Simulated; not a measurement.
# DyFeHGa, PBE: a self-consistent calculation at fixed positions

Program: an electronic-structure code (development build), plane waves with its own PAW datasets. The cell is a known structure type with other elements put in, at an estimated volume. It was generated, and needn't be a real material.

## Input

Lengths are in Å, energies in eV and positions fractional. Keys for the starting density, mixing and convergence are left out.

```yaml
crystal:
  lattice:
    - [4.159537, 0.0, 0.0]
    - [-2.0797685, 3.60226977, 0.0]
    - [0.0, 0.0, 4.81674573]
  atoms:
    - { symbol: Dy, position: [0.0, 0.0, 0.0] }
    - { symbol: Fe, position: [0.3333, 0.6667, 0.4521] }
    - { symbol: H, position: [0.6667, 0.3333, 0.9366] }
    - { symbol: Ga, position: [0.6667, 0.3333, 0.6006] }
kpoints:
  mp_grid: { grid: [5, 5, 4], shift: [0.0, 0.0, 0.0] }
magnetization:
  spin_polarized: true
scf:
  occupations: { method: fermi_dirac, width: 0.1372 }
hamiltonian:
  pseudopotentials: { kind: paw }
  xc: pbe
basis:
  ecutwfc: 420
```

## Result

- Free energy: -18884.5171 eV per cell, -4721.1293 eV per atom (its zero depends on the PAW datasets)
- Energy extrapolated to zero smearing: -18884.3054 eV per cell
- Valence electrons: 50
- k-points at the start of the run: 33
- Spin: collinear
- Total spin moment of the cell: about -2.4 μB

Electrons near each atom are the smooth valence density's integral over a sphere (radii in Å: Dy 1.40, Fe 1.40, H 0.66, Ga 1.40). The spheres may overlap, only waves up to 11 Å⁻¹ are summed, and the values aren't ionic charges. The spin moments are the program's own, from other spheres that don't overlap.

| Atom | Electrons | Spin moment, μB |
|---|---|---|
| Dy 1 | 17.73 | -4.62 |
| Fe 2 | 15.34 | 2.55 |
| H 3 | 0.69 | 0.01 |
| Ga 4 | 12.34 | 0.00 |

Long-wave Fourier components of the smooth valence density, as its integral over the cell times exp(-iG·r), in electrons:

| h k l | d, Å | Re | Im |
|---|---|---|---|
| 0 0 1 | 4.817 | -5.26 | 2.79 |
| 0 1 0 | 3.602 | 2.50 | 1.55 |
| 1 0 0 | 3.602 | 2.50 | -1.55 |
| 1 -1 0 | 3.602 | 2.48 | 1.55 |
| 0 1 1 | 2.885 | 28.4 | -4.62 |
| 0 1 -1 | 2.885 | 13.2 | -2.41 |
| 1 0 1 | 2.885 | 13.2 | 2.41 |
| 1 0 -1 | 2.885 | 28.4 | 4.62 |
| 1 -1 1 | 2.885 | 28.4 | -4.61 |
| 1 -1 -1 | 2.885 | 13.2 | -2.41 |
| 0 0 2 | 2.408 | 21.5 | -1.59 |
| 1 1 0 | 2.080 | 25.4 | 0.00 |
| 1 -2 0 | 2.080 | 25.4 | 0.00 |
| 2 -1 0 | 2.080 | 25.4 | 0.00 |

This state isn't known to be the ground state. An open f shell has many self-consistent states, and a run often ends in a higher one.
